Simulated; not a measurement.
# Ta2Si2Sm2, PBE: a self-consistent calculation at fixed positions

Program: an electronic-structure code (development build), plane waves with its own PAW datasets. The cell is a known structure type with other elements put in, then strained and with its atoms displaced. It was generated, and needn't be a real material.

## Input

Lengths are in Å, energies in eV and positions fractional. Keys for the starting density, mixing and convergence are left out.

```yaml
crystal:
  lattice:
    - [0.04412, 4.11108, 0.051459]
    - [4.166541, 0.04412, 0.019849]
    - [2.067614, 1.979817, -7.893503]
  atoms:
    - { symbol: Ta, position: [0.496216, 0.996364, 0.004643] }
    - { symbol: Ta, position: [0.992373, 0.502018, 0.007545] }
    - { symbol: Si, position: [0.127077, 0.123356, 0.734101] }
    - { symbol: Si, position: [0.87741, 0.856971, 0.264084] }
    - { symbol: Sm, position: [0.338328, 0.322008, 0.351666] }
    - { symbol: Sm, position: [0.667329, 0.678152, 0.64398] }
kpoints:
  mp_grid: { grid: [5, 5, 3], shift: [0.5, 0.0, 0.0] }
magnetization:
  spin_polarized: false
scf:
  occupations: { method: fermi_dirac }
  lower_state_search: "off"
hamiltonian:
  pseudopotentials: { kind: paw }
  xc: pbe
basis:
  ecutwfc: 420
```

## Result

- Free energy: -37618.5168 eV per cell, -6269.7528 eV per atom (its zero depends on the PAW datasets)
- Energy extrapolated to zero smearing: -37617.7263 eV per cell
- Valence electrons: 66
- k-points at the start of the run: 38
- Spin: not polarised

Electrons near each atom are the smooth valence density's integral over a sphere (radii in Å: Ta 1.40, Si 1.40, Sm 1.40). The spheres may overlap, only waves up to 11 Å⁻¹ are summed, and the values aren't ionic charges.

| Atom | Electrons |
|---|---|
| Ta 1 | 11.05 |
| Ta 2 | 11.04 |
| Si 3 | 3.29 |
| Si 4 | 3.36 |
| Sm 5 | 13.73 |
| Sm 6 | 13.71 |

Long-wave Fourier components of the smooth valence density, as its integral over the cell times exp(-iG·r), in electrons:

| h k l | d, Å | Re | Im |
|---|---|---|---|
| 0 0 1 | 7.927 | 5.22 | -1.14 |
| 0 1 0 | 4.038 | -6.93 | 0.50 |
| 0 1 1 | 4.020 | -7.18 | 0.54 |
| 1 0 0 | 4.002 | -8.39 | 0.37 |
| 0 0 2 | 3.963 | 7.34 | -1.54 |
| 1 0 1 | 3.954 | -5.63 | 0.07 |
| 0 1 -1 | 3.286 | 16.1 | -0.27 |
| 1 0 -1 | 3.284 | 16.4 | -0.24 |
| 0 1 2 | 3.257 | 16.1 | 0.86 |
| 1 0 2 | 3.206 | 15.5 | 0.09 |
| 1 1 1 | 2.957 | 6.33 | 0.01 |
| 1 -1 0 | 2.895 | 6.15 | -0.83 |
| 1 1 0 | 2.793 | -20.8 | -0.33 |
| 1 1 2 | 2.749 | -22.3 | 0.30 |

This state isn't known to be the ground state.
